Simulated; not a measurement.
# ZrCo3B2, r2SCAN: a self-consistent calculation at fixed positions

Program: an electronic-structure code (development build), plane waves with its own PAW datasets. The cell matches entry 1510632 of the Crystallography Open Database, at 1.035 times its volume per atom.

## Input

Lengths are in Å, energies in eV and positions fractional. Keys for the starting density, mixing and convergence are left out.

```yaml
crystal:
  lattice:
    - [2.459227, 4.259505, 0.0]
    - [-2.459227, 4.259505, 0.0]
    - [0.0, 0.0, 3.077701]
  atoms:
    - { symbol: Zr, position: [0.0, 0.0, 0.0] }
    - { symbol: Co, position: [0.5, 0.5, 0.5] }
    - { symbol: Co, position: [0.5, 0.0, 0.5] }
    - { symbol: Co, position: [0.0, 0.5, 0.5] }
    - { symbol: B, position: [0.3333, 0.3334, 0.0] }
    - { symbol: B, position: [0.6666, 0.6667, 0.0] }
kpoints:
  mp_grid: { grid: [4, 4, 6], shift: [0.0, 0.0, 0.0] }
magnetization:
  spin_polarized: false
scf:
  occupations: { method: methfessel_paxton, width: 0.0113 }
  lower_state_search: "off"
hamiltonian:
  pseudopotentials: { kind: paw }
  xc: r2scan
basis:
  ecutwfc: 500
```

## Result

- Free energy: -19905.5082 eV per cell, -3317.5847 eV per atom (its zero depends on the PAW datasets)
- Energy extrapolated to zero smearing: -19905.5081 eV per cell
- Valence electrons: 69
- k-points at the start of the run: 28
- Spin: not polarised

Electrons near each atom are the smooth valence density's integral over a sphere (radii in Å: Zr 1.40, Co 1.39, B 1.15). The spheres may overlap, only waves up to 11 Å⁻¹ are summed, and the values aren't ionic charges.

| Atom | Electrons |
|---|---|
| Zr 1 | 9.87 |
| Co 2 | 17.43 |
| Co 3 | 17.43 |
| Co 4 | 17.43 |
| B 5 | 3.04 |
| B 6 | 3.04 |

Long-wave Fourier components of the smooth valence density, as its integral over the cell times exp(-iG·r), in electrons:

| h k l | d, Å | Re | Im |
|---|---|---|---|
| 0 1 0 | 4.260 | -8.41 | 0.00 |
| 1 0 0 | 4.260 | -8.41 | 0.00 |
| 1 1 0 | 4.260 | -8.41 | 0.00 |
| 0 0 1 | 3.078 | -29.6 | 0.00 |
| 0 1 1 | 2.495 | 14.9 | 0.00 |
| 0 1 -1 | 2.495 | 14.9 | 0.00 |
| 1 0 1 | 2.495 | 14.9 | 0.00 |
| 1 0 -1 | 2.495 | 14.9 | 0.00 |
| 1 1 1 | 2.495 | 14.9 | 0.00 |
| 1 1 -1 | 2.495 | 14.9 | 0.00 |
| 1 -1 0 | 2.459 | -4.96 | 0.00 |
| 1 2 0 | 2.459 | -4.96 | 0.00 |
| 2 1 0 | 2.459 | -4.96 | 0.00 |
| 0 2 0 | 2.130 | 33.1 | 0.00 |

This state isn't known to be the ground state.
